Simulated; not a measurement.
# CsF6Cr, r2SCAN: a self-consistent calculation at fixed positions

Program: an electronic-structure code (development build), plane waves with its own PAW datasets. The cell is a known structure type with other elements put in, at an estimated volume. It was generated, and needn't be a real material.

## Input

Lengths are in Å, energies in eV and positions fractional. Keys for the starting density, mixing and convergence are left out.

```yaml
crystal:
  lattice:
    - [3.799526, 2.193656, 2.466996]
    - [-3.799526, 2.193656, 2.466996]
    - [0.0, -4.387312, 2.466996]
  atoms:
    - { symbol: Cs, position: [0.5, 0.5, 0.5] }
    - { symbol: F, position: [0.26, 0.897, 0.26] }
    - { symbol: F, position: [0.26, 0.26, 0.897] }
    - { symbol: F, position: [0.897, 0.26, 0.26] }
    - { symbol: F, position: [0.74, 0.103, 0.74] }
    - { symbol: F, position: [0.103, 0.74, 0.74] }
    - { symbol: F, position: [0.74, 0.74, 0.103] }
    - { symbol: Cr, position: [0.0, 0.0, 0.0] }
kpoints:
  mp_grid: { grid: [4, 4, 4], shift: [0.5, 0.5, 0.5] }
magnetization:
  spin_polarized: false
scf:
  occupations: { method: gaussian, width: 0.0208 }
  lower_state_search: "off"
hamiltonian:
  pseudopotentials: { kind: paw }
  xc: r2scan
basis:
  ecutwfc: 500
```

## Result

- Free energy: -13929.2434 eV per cell, -1741.1554 eV per atom (its zero depends on the PAW datasets)
- Energy extrapolated to zero smearing: -13929.2400 eV per cell
- Valence electrons: 65
- k-points at the start of the run: 10
- Spin: not polarised

Electrons near each atom are the smooth valence density's integral over a sphere (radii in Å: Cs 1.40, F 0.96, Cr 1.40). The spheres may overlap, only waves up to 11 Å⁻¹ are summed, and the values aren't ionic charges.

| Atom | Electrons |
|---|---|
| Cs 1 | 6.73 |
| F 2 | 6.64 |
| F 3 | 6.64 |
| F 4 | 6.64 |
| F 5 | 6.64 |
| F 6 | 6.64 |
| F 7 | 6.64 |
| Cr 8 | 14.24 |

Long-wave Fourier components of the smooth valence density, as the integral over the cell of the density times exp(-iG·r), in electrons:

| h k l | d, Å | Re | Im |
|---|---|---|---|
| 0 0 1 | 4.918 | 14.2 | 0.00 |
| 0 1 0 | 4.918 | 14.2 | 0.00 |
| 1 0 0 | 4.918 | 14.2 | 0.00 |
| 0 1 -1 | 3.800 | 11.0 | 0.00 |
| 1 0 -1 | 3.800 | 11.0 | 0.00 |
| 1 -1 0 | 3.800 | 11.0 | 0.00 |
| 0 1 1 | 3.225 | 14.1 | 0.00 |
| 1 0 1 | 3.225 | 14.1 | 0.00 |
| 1 1 0 | 3.225 | 14.1 | 0.00 |
| 1 1 -1 | 3.007 | 15.5 | 0.00 |
| 1 -1 1 | 3.007 | 15.5 | 0.00 |
| 1 -1 -1 | 3.007 | 15.5 | 0.00 |
| 1 1 1 | 2.467 | -18.9 | 0.00 |
| 0 0 2 | 2.459 | -6.82 | 0.00 |

This state isn't known to be the ground state. Spin polarisation was switched off, and a magnetic state may lie much lower.
